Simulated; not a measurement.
# Pd2Cu2S10Bi2, a composed functional: a self-consistent calculation at fixed positions

Program: an electronic-structure code (development build), plane waves with its own PAW datasets. The cell is a known structure type with other elements put in, then strained and with its atoms displaced. It was generated, and needn't be a real material.

## Input

Lengths are in Å, energies in eV and positions fractional. Keys for the starting density, mixing and convergence are left out.

```yaml
crystal:
  lattice:
    - [5.897788, -0.094099, -0.021209]
    - [-0.109358, 6.598922, 0.034514]
    - [-1.833869, 0.070518, 8.203582]
  atoms:
    - { symbol: Pd, position: [0.523256, 0.989865, 0.542452] }
    - { symbol: Pd, position: [0.492339, 0.49118, 0.492554] }
    - { symbol: Cu, position: [0.102718, 0.274341, 0.610201] }
    - { symbol: Cu, position: [0.888565, 0.778517, 0.39898] }
    - { symbol: S, position: [0.745215, 0.269989, 0.646784] }
    - { symbol: S, position: [0.294296, 0.782743, 0.366411] }
    - { symbol: S, position: [0.720331, 0.201701, 0.908537] }
    - { symbol: S, position: [0.323626, 0.747419, 0.116793] }
    - { symbol: S, position: [0.107336, 0.773198, 0.669992] }
    - { symbol: S, position: [0.965692, 0.235142, 0.345097] }
    - { symbol: S, position: [0.32112, 0.032773, 0.719757] }
    - { symbol: S, position: [0.701657, 0.530289, 0.310945] }
    - { symbol: S, position: [0.712203, 0.030166, 0.308156] }
    - { symbol: S, position: [0.265068, 0.529857, 0.717728] }
    - { symbol: Bi, position: [0.30079, 0.275619, 0.045067] }
    - { symbol: Bi, position: [0.755051, 0.749292, 0.942485] }
kpoints:
  mp_grid: { grid: [3, 3, 3], shift: [0.0, 0.0, 0.5] }
magnetization:
  spin_polarized: false
scf:
  occupations: { method: fermi_dirac, width: 0.0677 }
  lower_state_search: "off"
hamiltonian:
  pseudopotentials: { kind: paw }
  xc: { exchange: { rpw86: 0.52, b88: 0.48 }, correlation: lyp }
basis:
  ecutwfc: 420
```

## Result

- Free energy: -61302.4372 eV per cell, -3831.4023 eV per atom (its zero depends on the PAW datasets)
- Energy extrapolated to zero smearing: -61302.3566 eV per cell
- Valence electrons: 164
- k-points at the start of the run: 14
- Spin: not polarised

Electrons near each atom are the smooth valence density's integral over a sphere (radii in Å: Pd 1.40, Cu 1.40, S 1.32, Bi 1.40). The spheres may overlap, only waves up to 11 Å⁻¹ are summed, and the values aren't ionic charges.

| Atom | Electrons |
|---|---|
| Pd 1 | 17.79 |
| Pd 2 | 17.59 |
| Cu 3 | 19.42 |
| Cu 4 | 19.32 |
| S 5 | 5.62 |
| S 6 | 5.62 |
| S 7 | 5.19 |
| S 8 | 5.23 |
| S 9 | 5.89 |
| S 10 | 5.59 |
| S 11 | 5.82 |
| S 12 | 5.68 |
| S 13 | 5.81 |
| S 14 | 5.94 |
| Bi 15 | 12.59 |
| Bi 16 | 12.61 |

Long-wave Fourier components of the smooth valence density, as its integral over the cell times exp(-iG·r), in electrons:

| h k l | d, Å | Re | Im |
|---|---|---|---|
| 0 0 1 | 8.197 | -46.0 | 5.82 |
| 0 1 0 | 6.596 | 1.33 | 0.28 |
| 1 0 0 | 5.749 | -8.68 | 1.79 |
| 1 0 -1 | 5.289 | -11.5 | -1.80 |
| 0 1 1 | 5.165 | 16.6 | 0.74 |
| 0 1 -1 | 5.114 | -19.2 | -2.52 |
| 1 -1 0 | 4.399 | 22.9 | 7.59 |
| 1 0 1 | 4.282 | 13.6 | -2.01 |
| 1 1 0 | 4.272 | -22.3 | 8.05 |
| 1 -1 -1 | 4.196 | 11.8 | 2.80 |
| 0 0 2 | 4.098 | 34.8 | -2.62 |
| 1 1 -1 | 4.060 | -11.8 | 9.97 |
| 1 0 -2 | 3.753 | 17.2 | -2.54 |
| 1 -1 1 | 3.619 | -7.50 | -13.8 |

This state isn't known to be the ground state.
